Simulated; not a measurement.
# YP2Ni2, a composed functional +U: a self-consistent calculation at fixed positions

Program: an electronic-structure code (development build), plane waves with its own PAW datasets. The cell is a known structure type with other elements put in, at an estimated volume. It was generated, and needn't be a real material.

## Input

Lengths are in Å, energies in eV and positions fractional. Keys for the starting density, mixing and convergence are left out.

```yaml
crystal:
  lattice:
    - [0.0, 4.071146, 0.0]
    - [4.071146, 0.0, 0.0]
    - [2.035573, 2.035573, -4.976446]
  atoms:
    - { symbol: "Y", position: [0.0, 0.0, 0.0] }
    - { symbol: P, position: [0.3828, 0.3828, 0.2344] }
    - { symbol: P, position: [0.6172, 0.6172, 0.7656] }
    - { symbol: Ni, position: [0.75, 0.25, 0.5] }
    - { symbol: Ni, position: [0.25, 0.75, 0.5] }
kpoints:
  mp_grid: { grid: [5, 5, 4], shift: [0.0, 0.0, 0.0] }
magnetization:
  spin_polarized: false
scf:
  occupations: { method: methfessel_paxton, width: 0.0233 }
  lower_state_search: "off"
hamiltonian:
  pseudopotentials: { kind: paw }
  xc:
    exchange: { pbe: { weight: 1.0, kappa: 1.087, mu: 0.1567 } }
    correlation: pbe
  hubbard: { projectors: atomic, sites: [{ species: Ni, l: d, u_eff: 2.14 }] }
basis:
  ecutwfc: 420
```

## Result

- Free energy: -16935.1480 eV per cell, -3387.0296 eV per atom (its zero depends on the PAW datasets)
- Energy extrapolated to zero smearing: -16935.1479 eV per cell
- Valence electrons: 57
- k-points at the start of the run: 33
- Spin: not polarised

Electrons near each atom are the smooth valence density's integral over a sphere (radii in Å: Y 1.40, P 1.39, Ni 1.38). The spheres may overlap, only waves up to 11 Å⁻¹ are summed, and the values aren't ionic charges.

| Atom | Electrons |
|---|---|
| Y 1 | 8.83 |
| P 2 | 4.68 |
| P 3 | 4.68 |
| Ni 4 | 17.71 |
| Ni 5 | 17.71 |

Eigenvalues of the Hubbard occupation matrices (for one spin):

- Ni 4 3d: 0.90 0.90 0.92 0.93 0.95
- Ni 5 3d: 0.90 0.90 0.92 0.93 0.95

Long-wave Fourier components of the smooth valence density, as its integral over the cell times exp(-iG·r), in electrons:

| h k l | d, Å | Re | Im |
|---|---|---|---|
| 0 0 1 | 4.976 | -23.6 | 0.00 |
| 0 1 0 | 3.768 | 2.71 | 0.00 |
| 0 1 1 | 3.768 | 2.71 | 0.00 |
| 1 0 0 | 3.768 | 2.71 | 0.00 |
| 1 0 1 | 3.768 | 2.71 | 0.00 |
| 1 1 1 | 2.879 | -18.7 | 0.00 |
| 1 -1 0 | 2.879 | -18.7 | 0.00 |
| 0 1 2 | 2.572 | 5.61 | 0.00 |
| 0 1 -1 | 2.572 | 5.61 | 0.00 |
| 1 0 2 | 2.572 | 5.61 | 0.00 |
| 1 0 -1 | 2.572 | 5.61 | 0.00 |
| 1 1 0 | 2.492 | 28.9 | 0.00 |
| 1 1 2 | 2.492 | 28.9 | 0.00 |
| 1 -1 1 | 2.492 | 28.9 | 0.00 |

This state isn't known to be the ground state.
